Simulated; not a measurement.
# Ir2V2, ωPBEh: a self-consistent calculation at fixed positions

Program: an electronic-structure code (development build), plane waves with its own PAW datasets. The cell matches entry 2310908 of the Crystallography Open Database, at 0.977 times its volume per atom.

## Input

Lengths are in Å, energies in eV and positions fractional. Keys for the starting density, mixing and convergence are left out.

```yaml
crystal:
  lattice:
    - [3.857008, 0.0, 0.0]
    - [0.0, 3.857008, 0.0]
    - [0.0, 0.0, 3.622829]
  atoms:
    - { symbol: Ir, position: [0.0, 0.0, 0.0] }
    - { symbol: V, position: [0.0, 0.5, 0.5] }
    - { symbol: V, position: [0.5, 0.0, 0.5] }
    - { symbol: Ir, position: [0.5, 0.5, 0.0] }
kpoints:
  mp_grid: { grid: [3, 3, 4], shift: [0, 0, 0] }
magnetization:
  spin_polarized: false
scf:
  occupations: { method: cold, width: 0.1102 }
hamiltonian:
  pseudopotentials: { kind: paw }
  xc: wpbeh
basis:
  ecutwfc: 420
```

## Result

The hybrid ran on the mesh above. Its free energy and density were then corrected to a 5×5×5 mesh, by adding the change that a PBE run showed between the two meshes.

- Free energy: -29677.7947 eV per cell, -7419.4487 eV per atom (its zero depends on the PAW datasets)
- Valence electrons: 60
- k-points at the start of the run: 9
- Spin: not polarised

Electrons near each atom are the smooth valence density's integral over a sphere (radii in Å: Ir 1.40, V 1.40). The spheres may overlap, only waves up to 11 Å⁻¹ are summed, and the values aren't ionic charges.

| Atom | Electrons |
|---|---|
| Ir 1 | 16.32 |
| V 2 | 12.56 |
| V 3 | 12.56 |
| Ir 4 | 16.32 |

Long-wave Fourier components of the smooth valence density, as its integral over the cell times exp(-iG·r), in electrons:

| h k l | d, Å | Re | Im |
|---|---|---|---|
| 0 0 1 | 3.623 | 4.51 | 0.00 |
| 1 1 0 | 2.727 | 2.65 | 0.00 |
| 1 -1 0 | 2.727 | 2.65 | 0.00 |
| 1 1 1 | 2.179 | 25.4 | 0.00 |
| 1 1 -1 | 2.179 | 25.4 | 0.00 |
| 1 -1 1 | 2.179 | 25.4 | 0.00 |
| 1 -1 -1 | 2.179 | 25.4 | 0.00 |
| 0 2 0 | 1.929 | 21.1 | 0.00 |
| 2 0 0 | 1.929 | 21.1 | 0.00 |
| 0 0 2 | 1.811 | 19.2 | 0.00 |
| 0 2 1 | 1.702 | -0.96 | 0.00 |
| 0 2 -1 | 1.702 | -0.96 | 0.00 |
| 2 0 1 | 1.702 | -0.96 | 0.00 |
| 2 0 -1 | 1.702 | -0.96 | 0.00 |

This state isn't known to be the ground state.
